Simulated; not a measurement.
# Bi, r2SCAN: a self-consistent calculation at fixed positions

Program: an electronic-structure code (development build), plane waves with its own PAW datasets. The system is an isolated atom, molecule or cluster in a periodic box.

## Input

Lengths are in Å, energies in eV and positions fractional. Keys for the starting density, mixing and convergence are left out.

```yaml
crystal:
  lattice:
    - [10.151473, 0.0, 0.0]
    - [0.0, 10.437253, 0.0]
    - [0.0, 0.0, 10.260633]
  atoms:
    - { symbol: Bi, position: [0.332495, 0.756492, 0.001381] }
kpoints:
  mp_grid: { grid: [1, 1, 1], shift: [0.0, 0.0, 0.0] }
magnetization:
  spin_polarized: false
scf:
  occupations: { method: methfessel_paxton, width: 0.2399 }
  lower_state_search: "off"
hamiltonian:
  pseudopotentials: { kind: paw }
  xc: r2scan
basis:
  ecutwfc: 500
```

## Result

- Free energy: -12406.9771 eV per cell, -12406.9771 eV per atom (its zero depends on the PAW datasets)
- Energy extrapolated to zero smearing: -12406.9263 eV per cell
- Valence electrons: 15
- k-points at the start of the run: 1
- Spin: not polarised

Electrons near each atom are the smooth valence density's integral over a sphere (radii in Å: Bi 1.40). The spheres may overlap, only waves up to 11 Å⁻¹ are summed, and the values aren't ionic charges.

| Atom | Electrons |
|---|---|
| Bi 1 | 12.64 |

Long-wave Fourier components of the smooth valence density, as its integral over the cell times exp(-iG·r), in electrons:

| h k l | d, Å | Re | Im |
|---|---|---|---|
| 0 1 0 | 10.437 | 0.57 | 14.0 |
| 0 0 1 | 10.261 | 14.0 | -0.12 |
| 1 0 0 | 10.152 | -6.93 | -12.2 |
| 0 1 1 | 7.317 | 0.65 | 13.1 |
| 0 1 -1 | 7.317 | 0.42 | 13.2 |
| 1 1 0 | 7.277 | 11.1 | -6.97 |
| 1 -1 0 | 7.277 | -11.7 | 6.04 |
| 1 0 1 | 7.216 | -6.59 | -11.3 |
| 1 0 -1 | 7.216 | -6.40 | -11.4 |
| 1 1 1 | 5.936 | 10.4 | -6.64 |
| 1 1 -1 | 5.936 | 10.5 | -6.46 |
| 1 -1 1 | 5.936 | -10.9 | 5.77 |
| 1 -1 -1 | 5.936 | -11.0 | 5.58 |
| 0 2 0 | 5.219 | -11.7 | 0.96 |

This state isn't known to be the ground state.
